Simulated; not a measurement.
# Br6C2H2LiSi3Pd, a composed functional: a self-consistent calculation at fixed positions

Program: an electronic-structure code (development build), plane waves with its own PAW datasets. The cell is a stack of two films. It was generated, and needn't be a real material.

## Input

Lengths are in Å, energies in eV and positions fractional. Keys for the starting density, mixing and convergence are left out.

```yaml
crystal:
  lattice:
    - [6.053519, -0.009946, -0.009883]
    - [3.035529, -5.349384, -0.001942]
    - [-0.018373, -0.006324, 11.23867]
  atoms:
    - { symbol: Br, position: [0.622905, 0.620713, 0.084933] }
    - { symbol: Br, position: [0.310887, 0.972966, 0.434841] }
    - { symbol: Br, position: [0.36996, 0.298264, 0.089505] }
    - { symbol: Br, position: [0.740715, 0.243215, 0.438528] }
    - { symbol: Br, position: [0.053313, 0.871132, 0.099417] }
    - { symbol: Br, position: [0.981796, 0.557868, 0.436142] }
    - { symbol: C, position: [0.3429, 0.602107, 0.14845] }
    - { symbol: C, position: [0.013672, 0.270982, 0.485304] }
    - { symbol: H, position: [0.34219, 0.598917, 0.252619] }
    - { symbol: H, position: [0.029477, 0.252933, 0.588007] }
    - { symbol: Li, position: [0.775818, 0.811721, 0.889216] }
    - { symbol: Si, position: [0.134037, 0.556042, 0.770749] }
    - { symbol: Si, position: [0.64305, 0.556247, 0.769867] }
    - { symbol: Pd, position: [0.154762, 0.04405, 0.89414] }
    - { symbol: Si, position: [0.54126, 0.270212, 0.889495] }
kpoints:
  mp_grid: { grid: [4, 4, 2], shift: [0.5, 0.5, 0.5] }
magnetization:
  spin_polarized: false
scf:
  occupations: { method: fermi_dirac }
  lower_state_search: "off"
hamiltonian:
  pseudopotentials: { kind: paw }
  xc: { exchange: r2scan, correlation: pbe }
basis:
  ecutwfc: 500
```

## Result

- Free energy: -26388.8144 eV per cell, -1759.2543 eV per atom (its zero depends on the PAW datasets)
- Energy extrapolated to zero smearing: -26388.7403 eV per cell
- Valence electrons: 85
- k-points at the start of the run: 16
- Spin: not polarised

Electrons near each atom are the smooth valence density's integral over a sphere (radii in Å: Br 1.40, C 1.06, H 0.66, Li 1.40, Si 1.40, Pd 1.40). The spheres may overlap, only waves up to 11 Å⁻¹ are summed, and the values aren't ionic charges.

| Atom | Electrons |
|---|---|
| Br 1 | 6.30 |
| Br 2 | 6.26 |
| Br 3 | 6.33 |
| Br 4 | 6.38 |
| Br 5 | 6.43 |
| Br 6 | 6.44 |
| C 7 | 4.21 |
| C 8 | 4.33 |
| H 9 | 0.78 |
| H 10 | 0.80 |
| Li 11 | 2.88 |
| Si 12 | 2.84 |
| Si 13 | 2.82 |
| Pd 14 | 16.95 |
| Si 15 | 3.13 |

Long-wave Fourier components of the smooth valence density, as its integral over the cell times exp(-iG·r), in electrons:

| h k l | d, Å | Re | Im |
|---|---|---|---|
| 0 0 1 | 11.239 | 15.5 | 0.12 |
| 0 0 2 | 5.619 | 19.0 | 15.6 |
| 0 1 0 | 5.344 | 5.76 | -4.49 |
| 1 1 0 | 5.275 | 7.97 | -15.3 |
| 1 0 0 | 5.260 | 9.02 | -14.4 |
| 0 1 1 | 4.829 | 11.8 | 13.5 |
| 0 1 -1 | 4.824 | 4.72 | -2.37 |
| 1 1 -1 | 4.779 | 0.25 | 1.47 |
| 1 1 1 | 4.771 | 15.4 | -2.29 |
| 1 0 -1 | 4.770 | -6.35 | -16.6 |
| 1 0 1 | 4.758 | -1.77 | -5.15 |
| 0 1 2 | 3.875 | 14.2 | 9.21 |
| 0 1 -2 | 3.870 | -1.23 | -22.7 |
| 1 1 -2 | 3.850 | -15.0 | -5.88 |

This state isn't known to be the ground state.
